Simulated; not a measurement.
# Ge2Mn6C2, PBE: a self-consistent calculation at fixed positions

Program: an electronic-structure code (development build), plane waves with its own PAW datasets. The cell matches entry 1534293 of the Crystallography Open Database, at 0.991 times its volume per atom.

## Input

Lengths are in Å, energies in eV and positions fractional. Keys for the starting density, mixing and convergence are left out.

```yaml
crystal:
  lattice:
    - [0.0, 5.364162, 0.0]
    - [5.364162, 0.0, 0.0]
    - [2.682081, 2.682081, -4.022125]
  atoms:
    - { symbol: Ge, position: [0.75, 0.25, 0.5] }
    - { symbol: Ge, position: [0.25, 0.75, 0.5] }
    - { symbol: Mn, position: [0.7, 0.2, 0.0] }
    - { symbol: Mn, position: [0.2, 0.3, 0.0] }
    - { symbol: Mn, position: [0.3, 0.8, 0.0] }
    - { symbol: Mn, position: [0.8, 0.7, 0.0] }
    - { symbol: C, position: [0.0, 0.0, 0.0] }
    - { symbol: C, position: [0.5, 0.5, 0.0] }
    - { symbol: Mn, position: [0.25, 0.25, 0.5] }
    - { symbol: Mn, position: [0.75, 0.75, 0.5] }
kpoints:
  mp_grid: { grid: [4, 4, 5], shift: [0.0, 0.0, 0.5] }
magnetization:
  spin_polarized: false
scf:
  occupations: { method: fermi_dirac }
  lower_state_search: "off"
hamiltonian:
  pseudopotentials: { kind: paw }
  xc: pbe
basis:
  ecutwfc: 420
```

## Result

- Free energy: -32484.9220 eV per cell, -3248.4922 eV per atom (its zero depends on the PAW datasets)
- Energy extrapolated to zero smearing: -32484.6338 eV per cell
- Valence electrons: 126
- k-points at the start of the run: 27
- Spin: not polarised

Electrons near each atom are the smooth valence density's integral over a sphere (radii in Å: Ge 1.40, Mn 1.40, C 1.06). The spheres may overlap, only waves up to 11 Å⁻¹ are summed, and the values aren't ionic charges.

| Atom | Electrons |
|---|---|
| Ge 1 | 13.16 |
| Ge 2 | 13.16 |
| Mn 3 | 15.15 |
| Mn 4 | 15.15 |
| Mn 5 | 15.15 |
| Mn 6 | 15.15 |
| C 7 | 4.22 |
| C 8 | 4.22 |
| Mn 9 | 15.00 |
| Mn 10 | 15.00 |

Long-wave Fourier components of the smooth valence density, as its integral over the cell times exp(-iG·r), in electrons:

| h k l | d, Å | Re | Im |
|---|---|---|---|
| 0 0 1 | 4.022 | 7.81 | 0.00 |
| 1 1 1 | 3.793 | 3.03 | 0.00 |
| 1 -1 0 | 3.793 | 3.03 | 0.00 |
| 1 1 0 | 2.760 | -0.86 | 0.00 |
| 1 1 2 | 2.760 | -0.86 | 0.00 |
| 1 -1 1 | 2.760 | -0.86 | 0.00 |
| 1 -1 -1 | 2.760 | -0.86 | 0.00 |
| 0 2 1 | 2.682 | 10.2 | 0.00 |
| 2 0 1 | 2.682 | 10.2 | 0.00 |
| 1 2 1 | 2.299 | 19.1 | 0.00 |
| 1 2 2 | 2.299 | 19.1 | 0.00 |
| 1 -2 0 | 2.299 | -19.1 | 0.00 |
| 1 -2 -1 | 2.299 | -19.1 | 0.00 |
| 2 1 1 | 2.299 | -19.1 | 0.00 |

This state isn't known to be the ground state.
